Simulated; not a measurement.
# Th2H4, r2SCAN: a self-consistent calculation at fixed positions

Program: an electronic-structure code (development build), plane waves with its own PAW datasets. The cell is a known structure type with other elements put in, at an estimated volume. It was generated, and needn't be a real material.

## Input

Lengths are in Å, energies in eV and positions fractional. Keys for the starting density, mixing and convergence are left out.

```yaml
crystal:
  lattice:
    - [0.0, 3.771911, 3.771911]
    - [3.771911, 0.0, 3.771911]
    - [3.771911, 3.771911, 0.0]
  atoms:
    - { symbol: Th, position: [0.0, 0.0, 0.0] }
    - { symbol: Th, position: [0.25, 0.25, 0.25] }
    - { symbol: H, position: [0.625, 0.625, 0.625] }
    - { symbol: H, position: [0.125, 0.625, 0.625] }
    - { symbol: H, position: [0.625, 0.625, 0.125] }
    - { symbol: H, position: [0.625, 0.125, 0.625] }
kpoints:
  mp_grid: { grid: [4, 4, 4], shift: [0.0, 0.0, 0.0] }
magnetization:
  spin_polarized: false
scf:
  occupations: { method: fermi_dirac }
  lower_state_search: "off"
hamiltonian:
  pseudopotentials: { kind: paw }
  xc: r2scan
basis:
  ecutwfc: 500
```

## Result

- Free energy: -26547.2549 eV per cell, -4424.5425 eV per atom (its zero depends on the PAW datasets)
- Energy extrapolated to zero smearing: -26547.1473 eV per cell
- Valence electrons: 28
- k-points at the start of the run: 8
- Spin: not polarised

Electrons near each atom are the smooth valence density's integral over a sphere (radii in Å: Th 1.40, H 0.66). The spheres may overlap, only waves up to 11 Å⁻¹ are summed, and the values aren't ionic charges.

| Atom | Electrons |
|---|---|
| Th 1 | 8.57 |
| Th 2 | 8.57 |
| H 3 | 0.52 |
| H 4 | 0.52 |
| H 5 | 0.52 |
| H 6 | 0.52 |

Long-wave Fourier components of the smooth valence density, as its integral over the cell times exp(-iG·r), in electrons:

| h k l | d, Å | Re | Im |
|---|---|---|---|
| 0 0 1 | 4.355 | 5.37 | -5.37 |
| 0 1 0 | 4.355 | 5.37 | -5.37 |
| 1 0 0 | 4.355 | 5.37 | -5.37 |
| 1 1 1 | 4.355 | 5.37 | 5.37 |
| 0 1 -1 | 2.667 | 5.85 | 0.00 |
| 1 0 -1 | 2.667 | 5.85 | 0.00 |
| 1 1 2 | 2.667 | 5.85 | 0.00 |
| 1 2 1 | 2.667 | 5.85 | 0.00 |
| 1 -1 0 | 2.667 | 5.85 | 0.00 |
| 2 1 1 | 2.667 | 5.85 | 0.00 |
| 0 1 2 | 2.275 | 2.43 | 2.43 |
| 0 2 1 | 2.275 | 2.43 | 2.43 |
| 1 0 2 | 2.275 | 2.43 | 2.43 |
| 1 1 -1 | 2.275 | 2.43 | -2.43 |

This state isn't known to be the ground state.
